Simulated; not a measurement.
# F6NaTl2RhFe, PBE +U: a self-consistent calculation at fixed positions

Program: an electronic-structure code (development build), plane waves with its own PAW datasets. The cell is a crystal's, with a point defect. It was generated, and needn't be a real material.

## Input

Lengths are in Å, energies in eV and positions fractional. Keys for the starting density, mixing and convergence are left out.

```yaml
crystal:
  lattice:
    - [0.039273, 4.483083, 4.323013]
    - [4.300878, -0.066074, 4.42836]
    - [4.044915, 4.332467, 0.189889]
  atoms:
    - { symbol: F, position: [0.755062, 0.228265, 0.251075] }
    - { symbol: F, position: [0.260529, 0.763518, 0.231] }
    - { symbol: F, position: [0.222644, 0.766553, 0.762323] }
    - { symbol: F, position: [0.756928, 0.243264, 0.753187] }
    - { symbol: F, position: [0.237546, 0.213682, 0.781115] }
    - { symbol: F, position: [0.783155, 0.755148, 0.255423] }
    - { symbol: Na, position: [0.507231, 0.476802, 0.501089] }
    - { symbol: Tl, position: [0.241111, 0.232566, 0.278009] }
    - { symbol: Tl, position: [0.754791, 0.739583, 0.7691] }
    - { symbol: Rh, position: [0.025882, 0.96545, 0.031623] }
    - { symbol: Fe, position: [0.44047, 0.547798, 0.897328] }
kpoints:
  mp_grid: { grid: [4, 4, 4], shift: [0.0, 0.0, 0.0] }
magnetization:
  spin_polarized: true
scf:
  occupations: { method: fermi_dirac, width: 0.1404 }
hamiltonian:
  pseudopotentials: { kind: paw }
  xc: pbe
  hubbard: { projectors: atomic, sites: [{ species: Fe, l: d, u_eff: 1.8 }] }
basis:
  ecutwfc: 420
```

## Result

- Free energy: -40103.3610 eV per cell, -3645.7601 eV per atom (its zero depends on the PAW datasets)
- Energy extrapolated to zero smearing: -40103.3027 eV per cell
- Valence electrons: 110
- k-points at the start of the run: 36
- Spin: collinear
- Total spin moment of the cell: about 2.1 μB

Electrons near each atom are the smooth valence density's integral over a sphere (radii in Å: F 0.96, Na 1.40, Tl 1.40, Rh 1.40, Fe 1.40). The spheres may overlap, only waves up to 11 Å⁻¹ are summed, and the values aren't ionic charges. The spin moments are the program's own, from other spheres that don't overlap.

| Atom | Electrons | Spin moment, μB |
|---|---|---|
| F 1 | 6.70 | -0.02 |
| F 2 | 6.74 | -0.04 |
| F 3 | 6.93 | 0.07 |
| F 4 | 6.68 | 0.01 |
| F 5 | 6.70 | 0.00 |
| F 6 | 6.71 | 0.00 |
| Na 7 | 8.63 | 0.00 |
| Tl 8 | 11.27 | 0.01 |
| Tl 9 | 11.27 | -0.01 |
| Rh 10 | 16.75 | -0.44 |
| Fe 11 | 16.97 | 2.14 |

Eigenvalues of the Hubbard occupation matrices (spin up; spin down):

- Fe 11 3d: 0.90 0.98 0.98 0.99 0.99; 0.12 0.18 0.23 0.77 0.95

Long-wave Fourier components of the smooth valence density, as its integral over the cell times exp(-iG·r), in electrons:

| h k l | d, Å | Re | Im |
|---|---|---|---|
| 0 1 0 | 5.119 | -2.82 | 6.15 |
| 1 1 1 | 5.013 | 19.0 | 6.20 |
| 1 0 0 | 4.939 | -3.05 | -6.88 |
| 0 0 1 | 4.716 | 18.6 | 5.49 |
| 1 0 1 | 4.436 | 6.75 | -16.0 |
| 1 1 0 | 4.272 | 28.4 | 0.40 |
| 0 1 1 | 4.142 | 2.54 | -1.63 |
| 2 1 1 | 3.112 | 15.6 | -10.1 |
| 1 -1 0 | 3.108 | 29.3 | -1.10 |
| 1 2 1 | 3.085 | 10.6 | -3.11 |
| 0 1 -1 | 3.044 | 12.7 | 17.1 |
| 1 1 2 | 2.952 | 21.1 | 3.21 |
| 1 0 -1 | 2.874 | 8.78 | 2.29 |
| 1 -1 1 | 2.690 | 5.84 | 6.49 |

This state isn't known to be the ground state.
